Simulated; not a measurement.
# Ru4S8, PBEsol: a self-consistent calculation at fixed positions

Program: an electronic-structure code (development build), plane waves with its own PAW datasets. The cell is a known structure type with other elements put in, at an estimated volume. It was generated, and needn't be a real material.

## Input

Lengths are in Å, energies in eV and positions fractional. Keys for the starting density, mixing and convergence are left out.

```yaml
crystal:
  lattice:
    - [5.641302, 0.0, 0.0]
    - [0.0, 5.641302, 0.0]
    - [0.0, 0.0, 5.641302]
  atoms:
    - { symbol: Ru, position: [0.0, 0.0, 0.0] }
    - { symbol: Ru, position: [0.5, 0.0, 0.5] }
    - { symbol: Ru, position: [0.5, 0.5, 0.0] }
    - { symbol: Ru, position: [0.0, 0.5, 0.5] }
    - { symbol: S, position: [0.381, 0.381, 0.381] }
    - { symbol: S, position: [0.119, 0.619, 0.881] }
    - { symbol: S, position: [0.881, 0.119, 0.619] }
    - { symbol: S, position: [0.619, 0.881, 0.119] }
    - { symbol: S, position: [0.619, 0.619, 0.619] }
    - { symbol: S, position: [0.881, 0.381, 0.119] }
    - { symbol: S, position: [0.119, 0.881, 0.381] }
    - { symbol: S, position: [0.381, 0.119, 0.881] }
kpoints:
  mp_grid: { grid: [3, 3, 3], shift: [0.0, 0.0, 0.0] }
magnetization:
  spin_polarized: false
scf:
  occupations: { method: fermi_dirac }
  lower_state_search: "off"
hamiltonian:
  pseudopotentials: { kind: paw }
  xc: pbesol
basis:
  ecutwfc: 420
```

## Result

- Free energy: -30353.4323 eV per cell, -2529.4527 eV per atom (its zero depends on the PAW datasets)
- Energy extrapolated to zero smearing: -30353.4138 eV per cell
- Valence electrons: 112
- k-points at the start of the run: 4
- Spin: not polarised

Electrons near each atom are the smooth valence density's integral over a sphere (radii in Å: Ru 1.40, S 1.32). The spheres may overlap, only waves up to 11 Å⁻¹ are summed, and the values aren't ionic charges.

| Atom | Electrons |
|---|---|
| Ru 1 | 15.58 |
| Ru 2 | 15.58 |
| Ru 3 | 15.58 |
| Ru 4 | 15.58 |
| S 5 | 5.54 |
| S 6 | 5.54 |
| S 7 | 5.54 |
| S 8 | 5.54 |
| S 9 | 5.54 |
| S 10 | 5.54 |
| S 11 | 5.54 |
| S 12 | 5.54 |

Long-wave Fourier components of the smooth valence density, as its integral over the cell times exp(-iG·r), in electrons:

| h k l | d, Å | Re | Im |
|---|---|---|---|
| 1 1 1 | 3.257 | 32.3 | 0.00 |
| 1 1 -1 | 3.257 | 32.3 | 0.00 |
| 1 -1 1 | 3.257 | 32.3 | 0.00 |
| 1 -1 -1 | 3.257 | 32.3 | 0.00 |
| 0 0 2 | 2.821 | 37.8 | 0.00 |
| 0 2 0 | 2.821 | 37.8 | 0.00 |
| 2 0 0 | 2.821 | 37.8 | 0.00 |
| 0 2 1 | 2.523 | 9.52 | 0.00 |
| 0 2 -1 | 2.523 | -9.52 | 0.00 |
| 1 0 2 | 2.523 | 9.52 | 0.00 |
| 1 0 -2 | 2.523 | -9.52 | 0.00 |
| 2 1 0 | 2.523 | 9.52 | 0.00 |
| 2 -1 0 | 2.523 | -9.52 | 0.00 |
| 1 2 1 | 2.303 | -5.53 | 0.00 |

This state isn't known to be the ground state.
